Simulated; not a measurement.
# Ba3Dy4O9, r2SCAN: a self-consistent calculation at fixed positions

Program: an electronic-structure code (development build), plane waves with its own PAW datasets. The cell matches entry 2002599 of the Crystallography Open Database, at 1.007 times its volume per atom.

## Input

Lengths are in Å, energies in eV and positions fractional. Keys for the starting density, mixing and convergence are left out.

```yaml
crystal:
  lattice:
    - [6.142545, 0.0, 0.0]
    - [-3.071273, 5.319601, 0.0]
    - [-3.071273, 1.7732, 8.445955]
  atoms:
    - { symbol: Ba, position: [0.0, 0.0, 0.0] }
    - { symbol: Ba, position: [0.1626, 0.8374, 0.4878] }
    - { symbol: Ba, position: [0.5725, 0.4275, 0.7175] }
    - { symbol: Dy, position: [0.4244, 0.5756, 0.2732] }
    - { symbol: Dy, position: [0.8622, 0.1378, 0.5866] }
    - { symbol: Dy, position: [0.737, 0.263, 0.211] }
    - { symbol: Dy, position: [0.2974, 0.7026, 0.8922] }
    - { symbol: O, position: [0.156, 0.419, 0.738] }
    - { symbol: O, position: [0.581, 0.999, 0.738] }
    - { symbol: O, position: [0.001, 0.844, 0.738] }
    - { symbol: O, position: [0.115, 0.271, 0.408] }
    - { symbol: O, position: [0.729, 0.436, 0.408] }
    - { symbol: O, position: [0.564, 0.885, 0.408] }
    - { symbol: O, position: [0.052, 0.411, 0.09] }
    - { symbol: O, position: [0.589, 0.551, 0.09] }
    - { symbol: O, position: [0.449, 0.948, 0.09] }
kpoints:
  mp_grid: { grid: [4, 4, 2], shift: [0.5, 0.5, 0.5] }
magnetization:
  spin_polarized: false
scf:
  occupations: { method: fermi_dirac }
  lower_state_search: standard
hamiltonian:
  pseudopotentials: { kind: paw }
  xc: r2scan
basis:
  ecutwfc: 500
```

## Result

- Free energy: -65493.3027 eV per cell, -4093.3314 eV per atom (its zero depends on the PAW datasets)
- Energy extrapolated to zero smearing: -65492.8088 eV per cell
- Valence electrons: 164
- k-points at the start of the run: 16
- Spin: not polarised

Electrons near each atom are the smooth valence density's integral over a sphere (radii in Å: Ba 1.40, Dy 1.40, O 0.95). The spheres may overlap, only waves up to 11 Å⁻¹ are summed, and the values aren't ionic charges.

| Atom | Electrons |
|---|---|
| Ba 1 | 7.37 |
| Ba 2 | 7.41 |
| Ba 3 | 7.39 |
| Dy 4 | 17.98 |
| Dy 5 | 18.04 |
| Dy 6 | 18.00 |
| Dy 7 | 17.94 |
| O 8 | 5.71 |
| O 9 | 5.71 |
| O 10 | 5.71 |
| O 11 | 5.70 |
| O 12 | 5.70 |
| O 13 | 5.69 |
| O 14 | 5.70 |
| O 15 | 5.70 |
| O 16 | 5.70 |

Long-wave Fourier components of the smooth valence density, as its integral over the cell times exp(-iG·r), in electrons:

| h k l | d, Å | Re | Im |
|---|---|---|---|
| 0 0 1 | 8.446 | -2.57 | -8.90 |
| 1 0 0 | 5.206 | -8.74 | 4.48 |
| 0 1 0 | 5.206 | -8.74 | -4.48 |
| 1 -1 -1 | 5.206 | -8.74 | -4.48 |
| 1 0 -1 | 4.905 | -22.1 | -36.1 |
| 0 1 1 | 4.905 | -22.1 | 36.1 |
| 1 -1 0 | 4.905 | -22.1 | 36.1 |
| 0 0 2 | 4.223 | -14.2 | -5.02 |
| 1 0 1 | 4.074 | 2.51 | 2.97 |
| 1 -1 -2 | 4.074 | 2.51 | -2.98 |
| 0 1 -1 | 4.074 | 2.51 | -2.97 |
| 1 -1 1 | 3.669 | -7.11 | -4.23 |
| 1 0 -2 | 3.669 | -7.10 | 4.23 |
| 0 1 2 | 3.669 | -7.11 | -4.24 |

This state isn't known to be the ground state.
